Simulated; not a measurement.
# HCo, PBE: a self-consistent calculation at fixed positions

Program: an electronic-structure code (development build), plane waves with its own PAW datasets. The cell is a known structure type with other elements put in, then strained and with its atoms displaced. It was generated, and needn't be a real material.

## Input

Lengths are in Å, energies in eV and positions fractional. Keys for the starting density, mixing and convergence are left out.

```yaml
crystal:
  lattice:
    - [2.493765, 0.041413, 0.011396]
    - [0.041413, 2.481071, -0.00062]
    - [0.011396, -0.00062, 2.589552]
  atoms:
    - { symbol: H, position: [0.004676, 0.006515, 0.013009] }
    - { symbol: Co, position: [0.459328, 0.450187, 0.492195] }
kpoints:
  mp_grid: { grid: [7, 7, 7], shift: [0.5, 0.5, 0.5] }
magnetization:
  spin_polarized: false
scf:
  occupations: { method: fermi_dirac }
  lower_state_search: "off"
hamiltonian:
  pseudopotentials: { kind: paw }
  xc: pbe
basis:
  ecutwfc: 420
```

## Result

- Free energy: -5140.6516 eV per cell, -2570.3258 eV per atom (its zero depends on the PAW datasets)
- Energy extrapolated to zero smearing: -5140.5836 eV per cell
- Valence electrons: 18
- k-points at the start of the run: 172
- Spin: not polarised

Electrons near each atom are the smooth valence density's integral over a sphere (radii in Å: H 0.66, Co 1.39). The spheres may overlap, only waves up to 11 Å⁻¹ are summed, and the values aren't ionic charges.

| Atom | Electrons |
|---|---|
| H 1 | 0.54 |
| Co 2 | 16.64 |

Long-wave Fourier components of the smooth valence density, as its integral over the cell times exp(-iG·r), in electrons:

| h k l | d, Å | Re | Im |
|---|---|---|---|
| 0 0 1 | 2.590 | -11.0 | -0.62 |
| 1 0 0 | 2.493 | -10.4 | -2.88 |
| 0 1 0 | 2.480 | -10.2 | -3.50 |
| 1 0 1 | 1.804 | 8.61 | 2.58 |
| 0 1 -1 | 1.792 | 8.65 | 2.27 |
| 0 1 1 | 1.790 | 8.38 | 3.02 |
| 1 1 0 | 1.788 | 7.56 | 4.62 |
| 1 0 -1 | 1.788 | 8.75 | 1.79 |
| 1 -1 0 | 1.730 | 8.61 | -0.47 |
| 1 1 1 | 1.476 | -5.51 | -4.07 |
| 1 1 -1 | 1.467 | -5.83 | -3.44 |
| 1 -1 1 | 1.443 | -6.60 | 0.04 |
| 1 -1 -1 | 1.434 | -6.51 | 0.73 |
| 0 0 2 | 1.295 | 5.89 | 0.54 |

This state isn't known to be the ground state.
